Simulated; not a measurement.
# Yb3Sn3Ni3, a composed functional: a self-consistent calculation at fixed positions

Program: an electronic-structure code (development build), plane waves with its own PAW datasets. The cell is a known structure type with other elements put in, then strained and with its atoms displaced. It was generated, and needn't be a real material.

## Input

Lengths are in Å, energies in eV and positions fractional. Keys for the starting density, mixing and convergence are left out.

```yaml
crystal:
  lattice:
    - [3.622548, 6.280347, -0.029056]
    - [-3.765648, 6.362966, -0.048262]
    - [0.009346, -0.021724, 3.64061]
  atoms:
    - { symbol: Yb, position: [0.39544, 0.604288, 0.020254] }
    - { symbol: Yb, position: [0.605619, 0.994546, 0.031291] }
    - { symbol: Yb, position: [0.994353, 0.414152, 0.986279] }
    - { symbol: Sn, position: [0.739595, 0.267219, 0.496873] }
    - { symbol: Sn, position: [0.26962, 0.99711, 0.49389] }
    - { symbol: Sn, position: [0.9999, 0.751038, 0.510246] }
    - { symbol: Ni, position: [0.333733, 0.321029, 0.527264] }
    - { symbol: Ni, position: [0.661902, 0.665611, 0.501832] }
    - { symbol: Ni, position: [0.005819, 0.995297, 0.006389] }
kpoints:
  mp_grid: { grid: [3, 3, 5], shift: [0.0, 0.5, 0.5] }
magnetization:
  spin_polarized: false
scf:
  occupations: { method: fermi_dirac }
  lower_state_search: "off"
hamiltonian:
  pseudopotentials: { kind: paw }
  xc: { exchange: slater, correlation: none }
basis:
  ecutwfc: 420
```

## Result

- Free energy: -74468.9252 eV per cell, -8274.3250 eV per atom (its zero depends on the PAW datasets)
- Energy extrapolated to zero smearing: -74468.6724 eV per cell
- Valence electrons: 168
- k-points at the start of the run: 23
- Spin: not polarised

Electrons near each atom are the smooth valence density's integral over a sphere (radii in Å: Yb 1.40, Sn 1.40, Ni 1.38). The spheres may overlap, only waves up to 11 Å⁻¹ are summed, and the values aren't ionic charges.

| Atom | Electrons |
|---|---|
| Yb 1 | 22.14 |
| Yb 2 | 22.15 |
| Yb 3 | 22.12 |
| Sn 4 | 12.43 |
| Sn 5 | 12.48 |
| Sn 6 | 12.48 |
| Ni 7 | 17.60 |
| Ni 8 | 17.65 |
| Ni 9 | 17.82 |

Long-wave Fourier components of the smooth valence density, as its integral over the cell times exp(-iG·r), in electrons:

| h k l | d, Å | Re | Im |
|---|---|---|---|
| 0 1 0 | 6.441 | -2.16 | 2.95 |
| 1 1 0 | 6.320 | -3.65 | -0.52 |
| 1 0 0 | 6.316 | -3.22 | 0.10 |
| 1 2 0 | 3.696 | 11.0 | 22.2 |
| 1 -1 0 | 3.693 | 8.46 | 15.8 |
| 0 0 1 | 3.640 | 11.0 | -2.15 |
| 2 1 0 | 3.625 | 10.6 | -16.5 |
| 0 2 0 | 3.220 | 19.3 | 1.52 |
| 0 1 -1 | 3.183 | 4.68 | 7.60 |
| 1 1 -1 | 3.171 | 9.85 | 4.65 |
| 2 2 0 | 3.160 | 21.6 | -1.09 |
| 2 0 0 | 3.158 | 17.7 | 0.74 |
| 1 0 -1 | 3.156 | 9.42 | -4.50 |
| 0 1 1 | 3.155 | 11.7 | -2.10 |

This state isn't known to be the ground state.
